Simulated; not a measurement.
# Sr2Ag2Sn2, revPBE with spin-orbit coupling: a self-consistent calculation at fixed positions

Program: an electronic-structure code (development build), plane waves with its own PAW datasets. The cell is a known structure type with other elements put in, at an estimated volume, with no exact symmetry. It was generated, and needn't be a real material.

## Input

Lengths are in Å, energies in eV and positions fractional. Keys for the starting density, mixing and convergence are left out.

```yaml
crystal:
  lattice:
    - [4.81442208, -0.03291597, 0.03575819]
    - [-2.43571645, 4.11209828, -0.02603673]
    - [0.06218751, -0.01638237, 8.36689985]
  atoms:
    - { symbol: Sr, position: [0.02209, 0.991679, 0.009531] }
    - { symbol: Sr, position: [0.022479, 0.028091, 0.492074] }
    - { symbol: Ag, position: [0.348623, 0.671554, 0.252293] }
    - { symbol: Ag, position: [0.663742, 0.337696, 0.784128] }
    - { symbol: Sn, position: [0.342245, 0.692092, 0.770117] }
    - { symbol: Sn, position: [0.687698, 0.364407, 0.254653] }
kpoints:
  mp_grid: { grid: [4, 5, 2], shift: [0.5, 0.5, 0.5] }
magnetization:
  noncollinear: true
  spin_orbit: true
scf:
  occupations: { method: fermi_dirac }
hamiltonian:
  pseudopotentials: { kind: paw_fr }
  xc: revpbe
basis:
  ecutwfc: 420
```

## Result

- Free energy: -34363.9303 eV per cell, -5727.3217 eV per atom (its zero depends on the PAW datasets)
- Energy extrapolated to zero smearing: -34363.8672 eV per cell
- Valence electrons: 86
- k-points at the start of the run: 20
- Spin: spinor wavefunctions, with every site's spin moment under 0.01 μB

Electrons near each atom are the smooth valence density's integral over a sphere (radii in Å: Sr 1.40, Ag 1.40, Sn 1.40). The spheres may overlap, only waves up to 11 Å⁻¹ are summed, and the values aren't ionic charges.

| Atom | Electrons |
|---|---|
| Sr 1 | 8.06 |
| Sr 2 | 8.02 |
| Ag 3 | 18.14 |
| Ag 4 | 18.12 |
| Sn 5 | 12.32 |
| Sn 6 | 12.36 |

Long-wave Fourier components of the smooth valence density, as its integral over the cell times exp(-iG·r), in electrons:

| h k l | d, Å | Re | Im |
|---|---|---|---|
| 0 0 1 | 8.366 | 4.83 | -1.48 |
| 0 0 2 | 4.183 | -36.8 | 9.86 |
| 1 -1 0 | 4.175 | -11.9 | -1.76 |
| 1 0 0 | 4.125 | -13.7 | -0.20 |
| 0 1 0 | 4.095 | -13.1 | 1.52 |
| 1 -1 1 | 3.758 | 7.06 | -5.06 |
| 1 0 1 | 3.716 | -9.00 | 0.46 |
| 1 -1 -1 | 3.714 | -11.0 | -0.92 |
| 1 0 -1 | 3.684 | 5.02 | 2.59 |
| 0 1 -1 | 3.684 | -10.1 | -1.91 |
| 0 1 1 | 3.673 | 6.85 | 1.60 |
| 1 -1 2 | 2.977 | 30.9 | -4.96 |
| 1 0 2 | 2.953 | 26.4 | -5.97 |
| 1 -1 -2 | 2.933 | 24.6 | 3.10 |

This state isn't known to be the ground state.
